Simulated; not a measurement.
# Pt2Ba2Rb2Pd2Si4, PBE: a self-consistent calculation at fixed positions

Program: an electronic-structure code (development build), plane waves with its own PAW datasets. The cell is a stack of two films. It was generated, and needn't be a real material.

## Input

Lengths are in Å, energies in eV and positions fractional. Keys for the starting density, mixing and convergence are left out.

```yaml
crystal:
  lattice:
    - [4.800264, 0.002807, -0.039718]
    - [2.403959, 6.524739, 0.05485]
    - [-0.080888, 0.111567, 10.028666]
  atoms:
    - { symbol: Pt, position: [0.259988, 0.1682, 0.252642] }
    - { symbol: Pt, position: [0.142874, 0.475151, 0.069627] }
    - { symbol: Ba, position: [0.623559, 0.452828, 0.261409] }
    - { symbol: Ba, position: [0.902608, 0.906879, 0.249701] }
    - { symbol: Rb, position: [0.236844, 0.211761, 0.595007] }
    - { symbol: Rb, position: [0.700982, 0.421499, 0.880558] }
    - { symbol: Pd, position: [0.996937, 0.841057, 0.606857] }
    - { symbol: Pd, position: [0.931953, 0.850404, 0.879143] }
    - { symbol: Si, position: [0.095005, 0.605045, 0.750908] }
    - { symbol: Si, position: [0.865094, 0.089586, 0.463319] }
    - { symbol: Si, position: [0.848568, 0.072599, 0.749176] }
    - { symbol: Si, position: [0.140167, 0.565591, 0.461097] }
kpoints:
  mp_grid: { grid: [4, 3, 2], shift: [0.0, 0.5, 0.5] }
magnetization:
  spin_polarized: false
scf:
  occupations: { method: fermi_dirac }
  lower_state_search: "off"
hamiltonian:
  pseudopotentials: { kind: paw }
  xc: pbe
basis:
  ecutwfc: 420
```

## Result

- Free energy: -59958.6186 eV per cell, -4996.5515 eV per atom (its zero depends on the PAW datasets)
- Energy extrapolated to zero smearing: -59958.5006 eV per cell
- Valence electrons: 126
- k-points at the start of the run: 12
- Spin: not polarised

Electrons near each atom are the smooth valence density's integral over a sphere (radii in Å: Pt 1.40, Ba 1.40, Rb 1.40, Pd 1.40, Si 1.40). The spheres may overlap, only waves up to 11 Å⁻¹ are summed, and the values aren't ionic charges.

| Atom | Electrons |
|---|---|
| Pt 1 | 16.96 |
| Pt 2 | 16.91 |
| Ba 3 | 7.53 |
| Ba 4 | 7.62 |
| Rb 5 | 7.70 |
| Rb 6 | 7.63 |
| Pd 7 | 18.13 |
| Pd 8 | 17.79 |
| Si 9 | 4.08 |
| Si 10 | 3.71 |
| Si 11 | 4.68 |
| Si 12 | 3.21 |

Long-wave Fourier components of the smooth valence density, as its integral over the cell times exp(-iG·r), in electrons:

| h k l | d, Å | Re | Im |
|---|---|---|---|
| 0 0 1 | 10.026 | 5.91 | -3.93 |
| 0 1 0 | 6.522 | 4.86 | 1.73 |
| 0 1 1 | 5.524 | -43.3 | 9.15 |
| 0 1 -1 | 5.412 | 5.20 | -7.96 |
| 0 0 2 | 5.013 | -11.7 | -6.83 |
| 1 1 0 | 4.507 | -3.92 | 33.0 |
| 1 0 0 | 4.502 | 41.5 | -11.4 |
| 1 0 -1 | 4.143 | 18.8 | -12.7 |
| 1 1 -1 | 4.122 | 7.98 | -11.7 |
| 1 1 1 | 4.099 | -22.0 | 22.5 |
| 1 0 1 | 4.072 | -14.5 | 18.2 |
| 0 1 2 | 4.019 | -15.7 | 14.0 |
| 0 1 -2 | 3.932 | -9.52 | 5.12 |
| 1 0 -2 | 3.389 | 29.2 | 7.14 |

This state isn't known to be the ground state.
